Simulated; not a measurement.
# Pt6S8Cs4, a composed functional: a self-consistent calculation at fixed positions

Program: an electronic-structure code (development build), plane waves with its own PAW datasets. The cell is disordered. It was generated, and needn't be a real material.

## Input

Lengths are in Å, energies in eV and positions fractional. Keys for the starting density, mixing and convergence are left out.

```yaml
crystal:
  lattice:
    - [7.757481, -0.371278, 0.142331]
    - [-1.062056, 8.724426, 0.328347]
    - [0.288133, -0.482465, 7.054176]
  atoms:
    - { symbol: Pt, position: [0.878029, 0.812547, 0.197052] }
    - { symbol: Pt, position: [0.852642, 0.526351, 0.036809] }
    - { symbol: S, position: [0.125163, 0.033705, 0.191051] }
    - { symbol: S, position: [0.033667, 0.354259, 0.447946] }
    - { symbol: S, position: [0.714638, 0.022659, 0.117443] }
    - { symbol: S, position: [0.242453, 0.29547, 0.222712] }
    - { symbol: S, position: [0.648779, 0.917217, 0.661068] }
    - { symbol: S, position: [0.372157, 0.472487, 0.5786] }
    - { symbol: S, position: [0.360674, 0.704093, 0.755714] }
    - { symbol: S, position: [0.516054, 0.949253, 0.37646] }
    - { symbol: Pt, position: [0.535506, 0.297869, 0.363222] }
    - { symbol: Pt, position: [0.607016, 0.721672, 0.979922] }
    - { symbol: Pt, position: [0.887621, 0.061629, 0.44278] }
    - { symbol: Pt, position: [0.134104, 0.885895, 0.627829] }
    - { symbol: Cs, position: [0.788786, 0.596677, 0.578924] }
    - { symbol: Cs, position: [0.237857, 0.658214, 0.250674] }
    - { symbol: Cs, position: [0.520826, 0.250513, 0.886018] }
    - { symbol: Cs, position: [0.017236, 0.219471, 0.857543] }
kpoints:
  mp_grid: { grid: [3, 2, 3], shift: [0.0, 0.5, 0.0] }
magnetization:
  spin_polarized: false
scf:
  occupations: { method: fermi_dirac, width: 0.113 }
  lower_state_search: "off"
hamiltonian:
  pseudopotentials: { kind: paw }
  xc: { exchange: slater, correlation: pbe }
basis:
  ecutwfc: 420
```

## Result

- Free energy: -101502.5067 eV per cell, -5639.0281 eV per atom (its zero depends on the PAW datasets)
- Energy extrapolated to zero smearing: -101502.2299 eV per cell
- Valence electrons: 192
- k-points at the start of the run: 9
- Spin: not polarised

Electrons near each atom are the smooth valence density's integral over a sphere (radii in Å: Pt 1.40, S 1.32, Cs 1.40). The spheres may overlap, only waves up to 11 Å⁻¹ are summed, and the values aren't ionic charges.

| Atom | Electrons |
|---|---|
| Pt 1 | 16.85 |
| Pt 2 | 16.68 |
| S 3 | 5.17 |
| S 4 | 5.07 |
| S 5 | 5.10 |
| S 6 | 5.18 |
| S 7 | 5.06 |
| S 8 | 5.10 |
| S 9 | 5.03 |
| S 10 | 4.98 |
| Pt 11 | 16.63 |
| Pt 12 | 16.72 |
| Pt 13 | 16.77 |
| Pt 14 | 16.55 |
| Cs 15 | 6.68 |
| Cs 16 | 6.69 |
| Cs 17 | 6.66 |
| Cs 18 | 6.69 |

Long-wave Fourier components of the smooth valence density, as the integral over the cell of the density times exp(-iG·r), in electrons:

| h k l | d, Å | Re | Im |
|---|---|---|---|
| 0 1 0 | 8.668 | 9.77 | 16.6 |
| 1 0 0 | 7.646 | 11.4 | 29.0 |
| 0 0 1 | 7.061 | -5.43 | -23.5 |
| 1 -1 0 | 6.272 | 26.7 | -9.31 |
| 0 1 -1 | 5.543 | -14.6 | 20.8 |
| 0 1 1 | 5.408 | -30.2 | 17.0 |
| 1 0 1 | 5.341 | 8.33 | 13.0 |
| 1 1 0 | 5.314 | 7.32 | 7.50 |
| 1 0 -1 | 5.045 | -20.0 | 24.4 |
| 1 -1 1 | 4.849 | -2.25 | -10.7 |
| 1 -1 -1 | 4.544 | 7.70 | 9.40 |
| 0 2 0 | 4.334 | -10.6 | 9.11 |
| 1 1 1 | 4.296 | -8.51 | -15.0 |
| 1 1 -1 | 4.197 | -60.2 | -31.3 |

This state isn't known to be the ground state.
